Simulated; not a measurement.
# Ti2Fe4O8, PBE +U: a self-consistent calculation at fixed positions

Program: an electronic-structure code (development build), plane waves with its own PAW datasets. The cell is a known structure type with other elements put in, at an estimated volume. It was generated, and needn't be a real material.

## Input

Lengths are in Å, energies in eV and positions fractional. Keys for the starting density, mixing and convergence are left out.

```yaml
crystal:
  lattice:
    - [0.0, 3.97927908, 3.97927908]
    - [3.97927908, 0.0, 3.97927908]
    - [3.97927908, 3.97927908, 0.0]
  atoms:
    - { symbol: Ti, position: [0.125, 0.125, 0.125] }
    - { symbol: Ti, position: [0.875, 0.875, 0.875] }
    - { symbol: Fe, position: [0.5, 0.5, 0.5] }
    - { symbol: Fe, position: [0.0, 0.5, 0.5] }
    - { symbol: Fe, position: [0.5, 0.5, 0.0] }
    - { symbol: Fe, position: [0.5, 0.0, 0.5] }
    - { symbol: O, position: [0.2642, 0.2642, 0.2642] }
    - { symbol: O, position: [0.2926, 0.7358, 0.7358] }
    - { symbol: O, position: [0.2642, 0.2642, 0.7074] }
    - { symbol: O, position: [0.7358, 0.2926, 0.7358] }
    - { symbol: O, position: [0.7074, 0.2642, 0.2642] }
    - { symbol: O, position: [0.7358, 0.7358, 0.7358] }
    - { symbol: O, position: [0.2642, 0.7074, 0.2642] }
    - { symbol: O, position: [0.7358, 0.7358, 0.2926] }
kpoints:
  mp_grid: { grid: [4, 4, 4], shift: [0.0, 0.0, 0.0] }
magnetization:
  spin_polarized: true
scf:
  occupations: { method: gaussian, width: 0.0673 }
hamiltonian:
  pseudopotentials: { kind: paw }
  xc: pbe
  hubbard:
    projectors: all-electron-ortho-atomic
    sites:
      - { species: Fe, l: d, u_eff: 4.42 }
      - { species: Ti, l: d, u_eff: 2.7 }
basis:
  ecutwfc: 420
```

## Result

- Free energy: -27447.5769 eV per cell, -1960.5412 eV per atom (its zero depends on the PAW datasets)
- Energy extrapolated to zero smearing: -27447.5769 eV per cell
- Valence electrons: 136
- k-points at the start of the run: 8
- Spin: collinear, with every site's spin moment under 0.01 μB

Electrons near each atom are the smooth valence density's integral over a sphere (radii in Å: Ti 1.40, Fe 1.40, O 0.95). The spheres may overlap, only waves up to 11 Å⁻¹ are summed, and the values aren't ionic charges.

| Atom | Electrons |
|---|---|
| Ti 1 | 11.69 |
| Ti 2 | 11.69 |
| Fe 3 | 17.50 |
| Fe 4 | 17.50 |
| Fe 5 | 17.50 |
| Fe 6 | 17.50 |
| O 7 | 5.88 |
| O 8 | 5.88 |
| O 9 | 5.88 |
| O 10 | 5.88 |
| O 11 | 5.88 |
| O 12 | 5.88 |
| O 13 | 5.88 |
| O 14 | 5.88 |

Long-wave Fourier components of the smooth valence density, as its integral over the cell times exp(-iG·r), in electrons:

| h k l | d, Å | Re | Im |
|---|---|---|---|
| 1 1 1 | 4.595 | 19.9 | 0.00 |
| 0 1 0 | 4.595 | -19.9 | 0.00 |
| 1 0 0 | 4.595 | -19.9 | 0.00 |
| 0 0 1 | 4.595 | -19.9 | 0.00 |
| 1 1 2 | 2.814 | -14.6 | 0.00 |
| 1 2 1 | 2.814 | -14.6 | 0.00 |
| 1 -1 0 | 2.814 | 14.6 | 0.00 |
| 2 1 1 | 2.814 | -14.6 | 0.00 |
| 0 1 -1 | 2.814 | 14.6 | 0.00 |
| 1 0 -1 | 2.814 | 14.6 | 0.00 |
| 0 2 1 | 2.400 | -27.0 | 0.00 |
| 1 2 2 | 2.400 | -27.0 | 0.00 |
| 2 0 1 | 2.400 | -27.0 | 0.00 |
| 2 1 2 | 2.400 | -27.0 | 0.00 |

This state isn't known to be the ground state.
